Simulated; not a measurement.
# Sc2Si2Au2, a composed functional: a self-consistent calculation at fixed positions

Program: an electronic-structure code (development build), plane waves with its own PAW datasets. The cell is a known structure type with other elements put in, at an estimated volume. It was generated, and needn't be a real material.

## Input

Lengths are in Å, energies in eV and positions fractional. Keys for the starting density, mixing and convergence are left out.

```yaml
crystal:
  lattice:
    - [2.116091, 3.665177, 0.0]
    - [-2.116091, 3.665177, 0.0]
    - [0.0, 0.0, 6.725007]
  atoms:
    - { symbol: Sc, position: [0.0, 0.0, 0.0012] }
    - { symbol: Sc, position: [0.0, 0.0, 0.5012] }
    - { symbol: Si, position: [0.3333, 0.3334, 0.298] }
    - { symbol: Si, position: [0.6666, 0.6667, 0.798] }
    - { symbol: Au, position: [0.3333, 0.3334, 0.7] }
    - { symbol: Au, position: [0.6666, 0.6667, 0.2] }
kpoints:
  mp_grid: { grid: [5, 5, 3], shift: [0.0, 0.0, 0.0] }
magnetization:
  spin_polarized: false
scf:
  occupations: { method: cold, width: 0.1695 }
  lower_state_search: "off"
hamiltonian:
  pseudopotentials: { kind: paw }
  xc:
    exchange: { pbe: { weight: 1.0, kappa: 0.582, mu: 0.201 } }
    correlation: pbesol
basis:
  ecutwfc: 420
```

## Result

- Free energy: -31787.7236 eV per cell, -5297.9539 eV per atom (its zero depends on the PAW datasets)
- Energy extrapolated to zero smearing: -31787.7206 eV per cell
- Valence electrons: 68
- k-points at the start of the run: 24
- Spin: not polarised

Electrons near each atom are the smooth valence density's integral over a sphere (radii in Å: Sc 1.40, Si 1.40, Au 1.40). The spheres may overlap, only waves up to 11 Å⁻¹ are summed, and the values aren't ionic charges.

| Atom | Electrons |
|---|---|
| Sc 1 | 9.65 |
| Sc 2 | 9.65 |
| Si 3 | 3.56 |
| Si 4 | 3.56 |
| Au 5 | 18.15 |
| Au 6 | 18.15 |

Long-wave Fourier components of the smooth valence density, as the integral over the cell of the density times exp(-iG·r), in electrons:

| h k l | d, Å | Re | Im |
|---|---|---|---|
| 0 1 0 | 3.665 | -0.60 | 0.00 |
| 1 0 0 | 3.665 | -0.60 | 0.00 |
| 1 1 0 | 3.665 | -0.59 | 0.00 |
| 0 0 2 | 3.362 | -9.24 | -13.6 |
| 0 1 1 | 3.218 | 18.3 | 7.34 |
| 0 1 -1 | 3.218 | -18.3 | 7.35 |
| 1 0 1 | 3.218 | 18.3 | 7.35 |
| 1 0 -1 | 3.218 | -18.3 | 7.34 |
| 1 1 1 | 3.218 | -18.3 | -7.35 |
| 1 1 -1 | 3.218 | 18.3 | -7.35 |
| 0 1 2 | 2.478 | 18.6 | 5.11 |
| 0 1 -2 | 2.478 | 18.6 | -5.12 |
| 1 0 2 | 2.478 | 18.6 | 5.12 |
| 1 0 -2 | 2.478 | 18.6 | -5.11 |

This state isn't known to be the ground state.
